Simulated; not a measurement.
# Ge4Lu4, PBE: a self-consistent calculation at fixed positions

Program: an electronic-structure code (development build), plane waves with its own PAW datasets. The cell is a known structure type with other elements put in, then strained and with its atoms displaced. It was generated, and needn't be a real material.

## Input

Lengths are in Å, energies in eV and positions fractional. Keys for the starting density, mixing and convergence are left out.

```yaml
crystal:
  lattice:
    - [7.772277, 0.00109, -0.135785]
    - [0.000529, 3.937101, -0.036883]
    - [-0.098026, -0.054907, 5.688179]
  atoms:
    - { symbol: Ge, position: [0.026898, 0.252743, 0.609421] }
    - { symbol: Ge, position: [0.474637, 0.751768, 0.100841] }
    - { symbol: Ge, position: [0.530557, 0.245748, 0.870711] }
    - { symbol: Ge, position: [0.970092, 0.740374, 0.386691] }
    - { symbol: Lu, position: [0.184704, 0.256834, 0.117112] }
    - { symbol: Lu, position: [0.315037, 0.753352, 0.619828] }
    - { symbol: Lu, position: [0.680501, 0.256745, 0.37465] }
    - { symbol: Lu, position: [0.817824, 0.762398, 0.867962] }
kpoints:
  mp_grid: { grid: [3, 5, 3], shift: [0.5, 0.0, 0.0] }
magnetization:
  spin_polarized: false
scf:
  occupations: { method: fermi_dirac }
  lower_state_search: "off"
hamiltonian:
  pseudopotentials: { kind: paw }
  xc: pbe
basis:
  ecutwfc: 420
```

## Result

- Free energy: -76114.6393 eV per cell, -9514.3299 eV per atom (its zero depends on the PAW datasets)
- Energy extrapolated to zero smearing: -76114.5488 eV per cell
- Valence electrons: 156
- k-points at the start of the run: 23
- Spin: not polarised

Electrons near each atom are the smooth valence density's integral over a sphere (radii in Å: Ge 1.40, Lu 1.40). The spheres may overlap, only waves up to 11 Å⁻¹ are summed, and the values aren't ionic charges.

| Atom | Electrons |
|---|---|
| Ge 1 | 13.27 |
| Ge 2 | 13.23 |
| Ge 3 | 13.25 |
| Ge 4 | 13.26 |
| Lu 5 | 22.87 |
| Lu 6 | 22.88 |
| Lu 7 | 22.89 |
| Lu 8 | 22.87 |

Long-wave Fourier components of the smooth valence density, as its integral over the cell times exp(-iG·r), in electrons:

| h k l | d, Å | Re | Im |
|---|---|---|---|
| 1 0 0 | 7.769 | -0.21 | 0.25 |
| 0 0 1 | 5.685 | -0.87 | 2.36 |
| 1 0 -1 | 4.665 | -10.3 | -0.49 |
| 1 0 1 | 4.514 | -11.0 | -1.14 |
| 0 1 0 | 3.937 | -0.18 | -0.03 |
| 2 0 0 | 3.884 | -10.8 | -0.59 |
| 1 -1 0 | 3.512 | -0.69 | 0.31 |
| 1 1 0 | 3.511 | -0.81 | 1.54 |
| 0 1 -1 | 3.266 | 25.3 | -3.05 |
| 2 0 -1 | 3.260 | 28.0 | -1.02 |
| 0 1 1 | 3.208 | -22.0 | 2.50 |
| 2 0 1 | 3.157 | -28.1 | -0.42 |
| 1 1 -1 | 3.032 | -38.2 | 0.84 |
| 1 -1 1 | 2.989 | 39.1 | 4.57 |

This state isn't known to be the ground state.
